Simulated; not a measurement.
# CeB6, PBE: a self-consistent calculation at fixed positions

Program: an electronic-structure code (development build), plane waves with its own PAW datasets. The cell matches entry 2103133 of the Crystallography Open Database, at 1.045 times its volume per atom.

## Input

Lengths are in Å, energies in eV and positions fractional. Keys for the starting density, mixing and convergence are left out.

```yaml
crystal:
  lattice:
    - [4.19789433, 0.0, 0.0]
    - [0.0, 4.19789433, 0.0]
    - [0.0, 0.0, 4.19789433]
  atoms:
    - { symbol: Ce, position: [0.5, 0.5, 0.5] }
    - { symbol: B, position: [0.0, 0.0, 0.2984] }
    - { symbol: B, position: [0.0, 0.0, 0.7016] }
    - { symbol: B, position: [0.2984, 0.0, 0.0] }
    - { symbol: B, position: [0.7016, 0.0, 0.0] }
    - { symbol: B, position: [0.0, 0.2984, 0.0] }
    - { symbol: B, position: [0.0, 0.7016, 0.0] }
kpoints:
  mp_grid: { grid: [4, 4, 4], shift: [0.0, 0.0, 0.0] }
magnetization:
  spin_polarized: true
scf:
  occupations: { method: fermi_dirac }
hamiltonian:
  pseudopotentials: { kind: paw }
  xc: pbe
basis:
  ecutwfc: 420
```

## Result

- Free energy: -7514.6441 eV per cell, -1073.5206 eV per atom (its zero depends on the PAW datasets)
- Energy extrapolated to zero smearing: -7514.5444 eV per cell
- Valence electrons: 30
- k-points at the start of the run: 10
- Spin: collinear
- Total spin moment of the cell: about 0.9 μB

Electrons near each atom are the smooth valence density's integral over a sphere (radii in Å: Ce 1.40, B 1.15). The spheres may overlap, only waves up to 11 Å⁻¹ are summed, and the values aren't ionic charges. The spin moments are the program's own, from other spheres that don't overlap.

| Atom | Electrons | Spin moment, μB |
|---|---|---|
| Ce 1 | 9.25 | 0.77 |
| B 2 | 3.50 | 0.00 |
| B 3 | 3.50 | 0.00 |
| B 4 | 3.50 | 0.00 |
| B 5 | 3.50 | 0.00 |
| B 6 | 3.50 | 0.00 |
| B 7 | 3.50 | 0.00 |

Long-wave Fourier components of the smooth valence density, as its integral over the cell times exp(-iG·r), in electrons:

| h k l | d, Å | Re | Im |
|---|---|---|---|
| 0 0 1 | 4.198 | -0.07 | 0.00 |
| 0 1 0 | 4.198 | -0.07 | 0.00 |
| 1 0 0 | 4.198 | -0.07 | 0.00 |
| 0 1 1 | 2.968 | 5.57 | 0.00 |
| 0 1 -1 | 2.968 | 5.57 | 0.00 |
| 1 0 1 | 2.968 | 5.57 | 0.00 |
| 1 0 -1 | 2.968 | 5.57 | 0.00 |
| 1 1 0 | 2.968 | 5.57 | 0.00 |
| 1 -1 0 | 2.968 | 5.57 | 0.00 |
| 1 1 1 | 2.424 | -4.73 | 0.00 |
| 1 1 -1 | 2.424 | -4.73 | 0.00 |
| 1 -1 1 | 2.424 | -4.73 | 0.00 |
| 1 -1 -1 | 2.424 | -4.73 | 0.00 |
| 0 0 2 | 2.099 | 3.43 | 0.00 |

This state isn't known to be the ground state. An open f shell has many self-consistent states, and a run often ends in a higher one.
